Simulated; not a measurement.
# Ag8Bi8S16, r2SCAN: a self-consistent calculation at fixed positions

Program: an electronic-structure code (development build), plane waves with its own PAW datasets. The cell is a slab in vacuum. It was generated, and needn't be a real material.

## Input

Lengths are in Å, energies in eV and positions fractional. Keys for the starting density, mixing and convergence are left out.

```yaml
crystal:
  lattice:
    - [6.132158, 0.0, 0.0]
    - [-0.074162, 3.999297, 0.0]
    - [0.0, 0.0, 44.53744701]
  atoms:
    - { symbol: Ag, position: [0.740276, 0.753741, 0.305399] }
    - { symbol: Ag, position: [0.707076, 0.802817, 0.63265622] }
    - { symbol: Ag, position: [0.72367, 0.241162, 0.47428169] }
    - { symbol: Ag, position: [0.696543, 0.409545, 0.80375105] }
    - { symbol: Ag, position: [0.229635, 0.736516, 0.35758393] }
    - { symbol: Ag, position: [0.205525, 0.843804, 0.68617106] }
    - { symbol: Ag, position: [0.229811, 0.265287, 0.19516254] }
    - { symbol: Ag, position: [0.206, 0.297928, 0.52690306] }
    - { symbol: Bi, position: [0.252883, 0.28241, 0.26849679] }
    - { symbol: Bi, position: [0.187762, 0.31778, 0.60119541] }
    - { symbol: Bi, position: [0.230031, 0.822642, 0.43616196] }
    - { symbol: Bi, position: [0.21255, 0.848335, 0.7676084] }
    - { symbol: Bi, position: [0.70917, 0.276441, 0.39692212] }
    - { symbol: Bi, position: [0.690033, 0.331125, 0.72266118] }
    - { symbol: Bi, position: [0.758157, 0.822638, 0.23285613] }
    - { symbol: Bi, position: [0.709158, 0.835307, 0.56170831] }
    - { symbol: S, position: [0.642383, 0.261296, 0.28915068] }
    - { symbol: S, position: [0.619141, 0.276001, 0.61106484] }
    - { symbol: S, position: [0.845909, 0.7832, 0.45158049] }
    - { symbol: S, position: [0.790008, 0.847686, 0.77816995] }
    - { symbol: S, position: [0.139258, 0.287584, 0.3857902] }
    - { symbol: S, position: [0.090747, 0.322157, 0.71394371] }
    - { symbol: S, position: [0.351459, 0.771993, 0.21961697] }
    - { symbol: S, position: [0.312383, 0.79567, 0.54524926] }
    - { symbol: S, position: [0.132985, 0.798197, 0.3083351] }
    - { symbol: S, position: [0.088094, 0.846976, 0.6385125] }
    - { symbol: S, position: [0.342911, 0.256894, 0.47814218] }
    - { symbol: S, position: [0.303979, 0.338317, 0.80914937] }
    - { symbol: S, position: [0.63968, 0.776417, 0.36131798] }
    - { symbol: S, position: [0.571421, 0.798781, 0.68964381] }
    - { symbol: S, position: [0.879897, 0.294745, 0.19085063] }
    - { symbol: S, position: [0.82992, 0.289987, 0.52068526] }
kpoints:
  mp_grid: { grid: [3, 5, 1], shift: [0.0, 0.5, 0.0] }
magnetization:
  spin_polarized: false
scf:
  occupations: { method: gaussian, width: 0.0506 }
  lower_state_search: "off"
hamiltonian:
  pseudopotentials: { kind: paw }
  xc: r2scan
efield:
  axis: 3
  dipole_correction: true
basis:
  ecutwfc: 500
```

## Result

- Free energy: -174614.0648 eV per cell, -5456.6895 eV per atom (its zero depends on the PAW datasets)
- Energy extrapolated to zero smearing: -174614.0648 eV per cell
- Valence electrons: 368
- k-points at the start of the run: 8
- Spin: not polarised

Electrons near each atom are the smooth valence density's integral over a sphere (radii in Å: Ag 1.40, Bi 1.40, S 1.32). The spheres may overlap, only waves up to 11 Å⁻¹ are summed, and the values aren't ionic charges.

| Atom | Electrons |
|---|---|
| Ag 1 | 18.52 |
| Ag 2 | 18.43 |
| Ag 3 | 18.58 |
| Ag 4 | 18.27 |
| Ag 5 | 18.35 |
| Ag 6 | 18.46 |
| Ag 7 | 18.37 |
| Ag 8 | 18.58 |
| Bi 9 | 12.69 |
| Bi 10 | 12.66 |
| Bi 11 | 12.72 |
| Bi 12 | 12.62 |
| Bi 13 | 12.69 |
| Bi 14 | 12.77 |
| Bi 15 | 12.65 |
| Bi 16 | 12.70 |
| S 17 | 5.65 |
| S 18 | 5.57 |
| S 19 | 5.54 |
| S 20 | 5.50 |
| S 21 | 5.44 |
| S 22 | 5.44 |
| S 23 | 5.46 |
| S 24 | 5.58 |
| S 25 | 5.44 |
| S 26 | 5.56 |
| S 27 | 5.44 |
| S 28 | 5.21 |
| S 29 | 5.41 |
| S 30 | 5.52 |
| S 31 | 5.38 |
| S 32 | 5.57 |

Long-wave Fourier components of the smooth valence density, as its integral over the cell times exp(-iG·r), in electrons:

| h k l | d, Å | Re | Im |
|---|---|---|---|
| 0 0 1 | 44.537 | -156 | -1.62 |
| 0 0 2 | 22.269 | -72.8 | -3.11 |
| 0 0 3 | 14.846 | 1.91 | 6.30 |
| 0 0 4 | 11.134 | 39.2 | -2.57 |
| 0 0 5 | 8.908 | 27.8 | -2.01 |
| 0 0 6 | 7.423 | 9.09 | 2.17 |
| 0 0 7 | 6.362 | -34.1 | 0.46 |
| 1 0 0 | 6.131 | -0.15 | -0.88 |
| 1 0 1 | 6.074 | -14.5 | -7.10 |
| 1 0 -1 | 6.074 | 11.5 | 3.75 |
| 1 0 2 | 5.911 | -10.7 | -4.18 |
| 1 0 -2 | 5.911 | 15.0 | 8.13 |
| 1 0 3 | 5.667 | 1.40 | 0.01 |
| 1 0 -3 | 5.667 | -1.23 | 1.38 |

This state isn't known to be the ground state.
